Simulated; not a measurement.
# Cu2F2Cl2, a composed functional: a self-consistent calculation at fixed positions

Program: an electronic-structure code (development build), plane waves with its own PAW datasets. The cell is a known structure type with other elements put in, at an estimated volume. It was generated, and needn't be a real material.

## Input

Lengths are in Å, energies in eV and positions fractional. Keys for the starting density, mixing and convergence are left out.

```yaml
crystal:
  lattice:
    - [3.89792464, 0.0, 0.0]
    - [0.0, 3.43017352, 0.0]
    - [0.0, 0.0, 7.95176597]
  atoms:
    - { symbol: Cu, position: [0.0, 0.5, 0.097], spin: 1.0 }
    - { symbol: Cu, position: [0.5, 0.0, 0.903], spin: 1.0 }
    - { symbol: F, position: [0.0, 0.0, 0.917] }
    - { symbol: F, position: [0.5, 0.5, 0.083] }
    - { symbol: Cl, position: [0.0, 0.0, 0.305] }
    - { symbol: Cl, position: [0.5, 0.5, 0.695] }
kpoints:
  mp_grid: { grid: [5, 5, 3], shift: [0, 0, 0] }
magnetization:
  spin_polarized: true
scf:
  occupations: { method: fermi_dirac }
hamiltonian:
  pseudopotentials: { kind: paw }
  xc: { exchange: pbesol, correlation: pbesol, exx: { coeff: 0.263 } }
basis:
  ecutwfc: 420
```

## Result

- Free energy: -16937.7108 eV per cell, -2822.9518 eV per atom (its zero depends on the PAW datasets)
- Energy extrapolated to zero smearing: -16937.7108 eV per cell
- Valence electrons: 66
- k-points at the start of the run: 18
- Spin: collinear
- Total spin moment of the cell: about 2.0 μB

Electrons near each atom are the smooth valence density's integral over a sphere (radii in Å: Cu 1.40, F 0.96, Cl 1.28). The spheres may overlap, only waves up to 11 Å⁻¹ are summed, and the values aren't ionic charges. The spin moments are the program's own, from other spheres that don't overlap.

| Atom | Electrons | Spin moment, μB |
|---|---|---|
| Cu 1 | 18.51 | 0.73 |
| Cu 2 | 18.51 | 0.73 |
| F 3 | 6.76 | 0.07 |
| F 4 | 6.76 | 0.07 |
| Cl 5 | 6.19 | 0.16 |
| Cl 6 | 6.19 | 0.16 |

Long-wave Fourier components of the smooth valence density, as its integral over the cell times exp(-iG·r), in electrons:

| h k l | d, Å | Re | Im |
|---|---|---|---|
| 0 0 1 | 7.952 | 36.8 | 0.00 |
| 0 0 2 | 3.976 | 9.55 | 0.00 |
| 1 0 1 | 3.500 | 0.00 | -19.6 |
| 1 0 -1 | 3.500 | 0.00 | 19.6 |
| 0 1 1 | 3.150 | 0.02 | 15.3 |
| 0 1 -1 | 3.150 | -0.02 | -15.3 |
| 1 0 2 | 2.783 | 0.00 | -13.4 |
| 1 0 -2 | 2.783 | 0.00 | 13.4 |
| 0 0 3 | 2.651 | -2.10 | 0.00 |
| 0 1 2 | 2.597 | 0.07 | 37.3 |
| 0 1 -2 | 2.597 | -0.07 | -37.3 |
| 1 1 0 | 2.575 | -11.4 | -0.06 |
| 1 -1 0 | 2.575 | -11.4 | 0.06 |
| 1 1 1 | 2.450 | -14.6 | -0.02 |

This state isn't known to be the ground state.
